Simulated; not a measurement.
# B2W4, a composed functional: a self-consistent calculation at fixed positions

Program: an electronic-structure code (development build), plane waves with its own PAW datasets. The cell matches entry 1511333 of the Crystallography Open Database, at 0.983 times its volume per atom.

## Input

Lengths are in Å, energies in eV and positions fractional. Keys for the starting density, mixing and convergence are left out.

```yaml
crystal:
  lattice:
    - [-2.76764249, 2.76764249, 2.35806321]
    - [2.76764249, -2.76764249, 2.35806321]
    - [2.76764249, 2.76764249, -2.35806321]
  atoms:
    - { symbol: B, position: [0.25, 0.25, 0.0] }
    - { symbol: B, position: [0.75, 0.75, 0.0] }
    - { symbol: W, position: [0.6692, 0.1692, 0.8384], spin: 1.0 }
    - { symbol: W, position: [0.1692, 0.3308, 0.5], spin: 1.0 }
    - { symbol: W, position: [0.3308, 0.8308, 0.1616], spin: 1.0 }
    - { symbol: W, position: [0.8308, 0.6692, 0.5], spin: 1.0 }
kpoints:
  mp_grid: { grid: [3, 3, 3], shift: [0, 0, 0] }
magnetization:
  spin_polarized: true
scf:
  occupations: { method: fermi_dirac }
  lower_state_search: full
hamiltonian:
  pseudopotentials: { kind: paw }
  xc: { exchange: pbesol, correlation: pbesol, exx: { coeff: 0.225 } }
basis:
  ecutwfc: 420
```

## Result

The hybrid ran on the mesh above. Its free energy and density were then corrected to a 5×5×5 mesh, by adding the change that a PBEsol run showed between the two meshes.

- Free energy: -41458.2086 eV per cell, -6909.7014 eV per atom (its zero depends on the PAW datasets)
- Valence electrons: 62
- Spin: collinear
- Total spin moment of the cell: about 0.3 μB

Electrons near each atom are the smooth valence density's integral over a sphere (radii in Å: B 1.15, W 1.40). The spheres may overlap, only waves up to 11 Å⁻¹ are summed, and the values aren't ionic charges. The spin moments are the program's own, from other spheres that don't overlap.

| Atom | Electrons | Spin moment, μB |
|---|---|---|
| B 1 | 3.15 | 0.00 |
| B 2 | 3.15 | 0.00 |
| W 3 | 12.84 | 0.05 |
| W 4 | 12.84 | 0.05 |
| W 5 | 12.84 | 0.05 |
| W 6 | 12.84 | 0.05 |

Long-wave Fourier components of the smooth valence density, as its integral over the cell times exp(-iG·r), in electrons:

| h k l | d, Å | Re | Im |
|---|---|---|---|
| 0 0 1 | 3.914 | -5.19 | 0.00 |
| 1 -1 0 | 3.914 | -5.19 | 0.00 |
| 1 -1 1 | 2.768 | -11.6 | 0.00 |
| 1 -1 -1 | 2.768 | -11.6 | 0.00 |
| 1 1 -1 | 2.358 | 19.2 | 0.00 |
| 0 1 1 | 2.192 | 13.6 | 0.00 |
| 0 1 -2 | 2.192 | -13.6 | 0.00 |
| 1 0 1 | 2.192 | -13.6 | 0.00 |
| 1 0 -2 | 2.192 | 13.6 | 0.00 |
| 1 -2 0 | 2.192 | -13.6 | 0.00 |
| 1 -2 1 | 2.192 | 13.6 | 0.00 |
| 2 -1 0 | 2.192 | 13.6 | 0.00 |
| 2 -1 -1 | 2.192 | -13.6 | 0.00 |
| 0 2 -1 | 2.020 | -4.83 | 0.00 |

This state isn't known to be the ground state.
